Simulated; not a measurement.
# Zn4Ca2Sb4, a composed functional: a self-consistent calculation at fixed positions

Program: an electronic-structure code (development build), plane waves with its own PAW datasets. The cell is a known structure type with other elements put in, at an estimated volume, with no exact symmetry. It was generated, and needn't be a real material.

## Input

Lengths are in Å, energies in eV and positions fractional. Keys for the starting density, mixing and convergence are left out.

```yaml
crystal:
  lattice:
    - [6.64380866, 3.81401546, 0.17059215]
    - [-2.13062458, 3.66856092, 0.02406016]
    - [0.12313943, 0.11778747, 7.47178887]
  atoms:
    - { symbol: Zn, position: [0.157759, 0.543108, 0.629154] }
    - { symbol: Zn, position: [0.651819, 0.997395, 0.636743] }
    - { symbol: Zn, position: [0.326043, 0.02513, 0.356506] }
    - { symbol: Zn, position: [0.829594, 0.489149, 0.372805] }
    - { symbol: Ca, position: [0.980999, 0.983686, 0.005461] }
    - { symbol: Ca, position: [0.506045, 0.493427, 0.023303] }
    - { symbol: Sb, position: [0.187001, 0.566237, 0.242348] }
    - { symbol: Sb, position: [0.665946, 0.937806, 0.255947] }
    - { symbol: Sb, position: [0.341378, 0.971073, 0.771984] }
    - { symbol: Sb, position: [0.830611, 0.47187, 0.75202] }
kpoints:
  mp_grid: { grid: [3, 4, 3], shift: [0.5, 0.5, 0.0] }
magnetization:
  spin_polarized: false
scf:
  occupations: { method: gaussian, width: 0.0691 }
  lower_state_search: "off"
hamiltonian:
  pseudopotentials: { kind: paw }
  xc:
    exchange: { pbe: { weight: 1.0, kappa: 0.757, mu: 0.1932 } }
    correlation: pbesol
basis:
  ecutwfc: 420
```

## Result

- Free energy: -42760.5142 eV per cell, -4276.0514 eV per atom (its zero depends on the PAW datasets)
- Energy extrapolated to zero smearing: -42760.5142 eV per cell
- Valence electrons: 128
- k-points at the start of the run: 18
- Spin: not polarised

Electrons near each atom are the smooth valence density's integral over a sphere (radii in Å: Zn 1.40, Ca 1.40, Sb 1.40). The spheres may overlap, only waves up to 11 Å⁻¹ are summed, and the values aren't ionic charges.

| Atom | Electrons |
|---|---|
| Zn 1 | 11.19 |
| Zn 2 | 11.28 |
| Zn 3 | 11.32 |
| Zn 4 | 11.23 |
| Ca 5 | 8.50 |
| Ca 6 | 8.56 |
| Sb 7 | 13.35 |
| Sb 8 | 13.37 |
| Sb 9 | 13.31 |
| Sb 10 | 13.32 |

Long-wave Fourier components of the smooth valence density, as its integral over the cell times exp(-iG·r), in electrons:

| h k l | d, Å | Re | Im |
|---|---|---|---|
| 1 0 0 | 7.655 | -2.62 | 0.69 |
| 0 0 1 | 7.466 | -10.0 | -1.84 |
| 1 0 1 | 5.468 | -2.89 | 0.25 |
| 1 0 -1 | 5.230 | 1.08 | -2.63 |
| 0 1 0 | 4.242 | 0.32 | 9.95 |
| 2 0 0 | 3.828 | -27.1 | 1.11 |
| 0 0 2 | 3.733 | -33.0 | 0.38 |
| 1 -1 0 | 3.719 | -29.9 | -1.38 |
| 0 1 1 | 3.706 | 5.98 | 0.76 |
| 1 1 0 | 3.702 | -20.3 | -0.84 |
| 0 1 -1 | 3.671 | -3.24 | -0.26 |
| 2 0 1 | 3.469 | 12.9 | 7.95 |
| 1 0 2 | 3.416 | 3.36 | 1.64 |
| 1 1 1 | 3.359 | 33.7 | 0.27 |

This state isn't known to be the ground state.
